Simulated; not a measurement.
# I2NC5H3, RPBE: a self-consistent calculation at fixed positions

Program: an electronic-structure code (development build), plane waves with its own PAW datasets. The cell is strained, with displaced atoms. It was generated, and needn't be a real material.

## Input

Lengths are in Å, energies in eV and positions fractional. Keys for the starting density, mixing and convergence are left out.

```yaml
crystal:
  lattice:
    - [-3.443898, -0.029058, 3.101555]
    - [3.488002, -0.048084, 3.149988]
    - [-0.001732, 8.626305, 3.019873]
  atoms:
    - { symbol: I, position: [0.02602, 0.026846, 0.656322] }
    - { symbol: I, position: [0.681975, 0.689107, 0.341116] }
    - { symbol: "N", position: [0.786587, 0.784903, 0.003406] }
    - { symbol: C, position: [0.739424, 0.738389, 0.865435] }
    - { symbol: C, position: [0.596972, 0.607841, 0.133062] }
    - { symbol: C, position: [0.516549, 0.519769, 0.861163] }
    - { symbol: C, position: [0.37929, 0.384963, 0.141645] }
    - { symbol: H, position: [0.486689, 0.490728, 0.748151] }
    - { symbol: H, position: [0.241224, 0.23954, 0.255751] }
    - { symbol: C, position: [0.339408, 0.344833, 0.003052] }
    - { symbol: H, position: [0.168922, 0.165592, 0.001649] }
kpoints:
  mp_grid: { grid: [4, 4, 2], shift: [0.0, 0.0, 0.5] }
magnetization:
  spin_polarized: false
scf:
  occupations: { method: fermi_dirac }
  lower_state_search: "off"
hamiltonian:
  pseudopotentials: { kind: paw }
  xc: rpbe
basis:
  ecutwfc: 420
```

## Result

- Free energy: -16737.1771 eV per cell, -1521.5616 eV per atom (its zero depends on the PAW datasets)
- Energy extrapolated to zero smearing: -16737.1771 eV per cell
- Valence electrons: 62
- k-points at the start of the run: 16
- Spin: not polarised

Electrons near each atom are the smooth valence density's integral over a sphere (radii in Å: I 1.40, N 1.02, C 1.06, H 0.66). The spheres may overlap, only waves up to 11 Å⁻¹ are summed, and the values aren't ionic charges.

| Atom | Electrons |
|---|---|
| I 1 | 15.11 |
| I 2 | 15.16 |
| N 3 | 5.37 |
| C 4 | 4.48 |
| C 5 | 4.64 |
| C 6 | 4.66 |
| C 7 | 4.78 |
| H 8 | 0.85 |
| H 9 | 0.82 |
| C 10 | 4.70 |
| H 11 | 0.86 |

Long-wave Fourier components of the smooth valence density, as its integral over the cell times exp(-iG·r), in electrons:

| h k l | d, Å | Re | Im |
|---|---|---|---|
| 0 0 1 | 8.663 | 1.77 | -0.34 |
| 0 1 0 | 4.538 | -1.11 | 13.2 |
| 0 1 1 | 4.488 | -1.46 | 12.7 |
| 1 0 0 | 4.471 | -1.55 | 12.6 |
| 1 0 1 | 4.439 | -1.44 | 13.0 |
| 0 0 2 | 4.331 | -5.75 | -0.42 |
| 0 1 -1 | 3.673 | -16.7 | -15.6 |
| 1 0 -1 | 3.629 | -15.9 | -16.0 |
| 0 1 2 | 3.595 | -15.7 | -15.6 |
| 1 0 2 | 3.577 | -15.2 | -15.9 |
| 1 -1 0 | 3.466 | 41.2 | 0.91 |
| 1 -1 1 | 3.224 | 1.94 | -0.31 |
| 1 -1 -1 | 3.212 | 0.95 | 0.17 |
| 1 1 1 | 3.125 | -8.05 | 23.7 |

This state isn't known to be the ground state.
